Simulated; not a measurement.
# H9Rb3Mg3, r2SCAN: a self-consistent calculation at fixed positions

Program: an electronic-structure code (development build), plane waves with its own PAW datasets. The cell is a known structure type with other elements put in, at an estimated volume. It was generated, and needn't be a real material.

## Input

Lengths are in Å, energies in eV and positions fractional. Keys for the starting density, mixing and convergence are left out.

```yaml
crystal:
  lattice:
    - [3.06024, 5.300488, 0.0]
    - [-3.06024, 5.300488, 0.0]
    - [-3.06024, 1.766826, 7.300619]
  atoms:
    - { symbol: H, position: [0.6976, 0.0188, 0.6788] }
    - { symbol: H, position: [0.2836, 0.0188, 0.6788] }
    - { symbol: H, position: [0.6976, 0.6048, 0.6788] }
    - { symbol: H, position: [0.7164, 0.9812, 0.3212] }
    - { symbol: H, position: [0.3024, 0.9812, 0.3212] }
    - { symbol: H, position: [0.3024, 0.3952, 0.3212] }
    - { symbol: H, position: [0.5, 0.5, 0.0] }
    - { symbol: H, position: [0.0, 0.5, 0.0] }
    - { symbol: H, position: [0.5, 0.0, 0.0] }
    - { symbol: Rb, position: [0.0, 0.0, 0.0] }
    - { symbol: Rb, position: [0.2111, 0.5778, 0.6333] }
    - { symbol: Rb, position: [0.7889, 0.4222, 0.3667] }
    - { symbol: Mg, position: [0.5, 0.0, 0.5] }
    - { symbol: Mg, position: [0.376, 0.248, 0.128] }
    - { symbol: Mg, position: [0.624, 0.752, 0.872] }
kpoints:
  mp_grid: { grid: [4, 4, 3], shift: [0.0, 0.5, 0.5] }
magnetization:
  spin_polarized: false
scf:
  occupations: { method: fermi_dirac, width: 0.0257 }
  lower_state_search: "off"
hamiltonian:
  pseudopotentials: { kind: paw }
  xc: r2scan
basis:
  ecutwfc: 500
```

## Result

- Free energy: -15761.5989 eV per cell, -1050.7733 eV per atom (its zero depends on the PAW datasets)
- Energy extrapolated to zero smearing: -15761.5989 eV per cell
- Valence electrons: 66
- k-points at the start of the run: 16
- Spin: not polarised

Electrons near each atom are the smooth valence density's integral over a sphere (radii in Å: H 0.66, Rb 1.40, Mg 1.40). The spheres may overlap, only waves up to 11 Å⁻¹ are summed, and the values aren't ionic charges.

| Atom | Electrons |
|---|---|
| H 1 | 0.67 |
| H 2 | 0.67 |
| H 3 | 0.67 |
| H 4 | 0.67 |
| H 5 | 0.67 |
| H 6 | 0.67 |
| H 7 | 0.66 |
| H 8 | 0.66 |
| H 9 | 0.66 |
| Rb 10 | 7.46 |
| Rb 11 | 7.46 |
| Rb 12 | 7.46 |
| Mg 13 | 9.17 |
| Mg 14 | 8.98 |
| Mg 15 | 8.98 |

Long-wave Fourier components of the smooth valence density, as the integral over the cell of the density times exp(-iG·r), in electrons:

| h k l | d, Å | Re | Im |
|---|---|---|---|
| 0 0 1 | 7.301 | 1.29 | 0.00 |
| 1 0 0 | 5.152 | -13.6 | 0.00 |
| 1 1 0 | 5.152 | -13.6 | 0.00 |
| 0 1 1 | 5.152 | -13.6 | 0.00 |
| 1 0 -1 | 4.771 | 5.20 | 0.00 |
| 1 1 1 | 4.771 | 5.20 | 0.00 |
| 0 1 0 | 4.771 | 5.20 | 0.00 |
| 0 1 2 | 3.808 | 1.86 | 0.00 |
| 1 0 1 | 3.808 | 1.86 | 0.00 |
| 1 1 -1 | 3.808 | 1.86 | 0.00 |
| 0 0 2 | 3.650 | 10.3 | 0.00 |
| 1 0 -2 | 3.377 | 16.0 | 0.00 |
| 0 1 -1 | 3.377 | 16.0 | 0.00 |
| 1 1 2 | 3.377 | 16.0 | 0.00 |

This state isn't known to be the ground state.
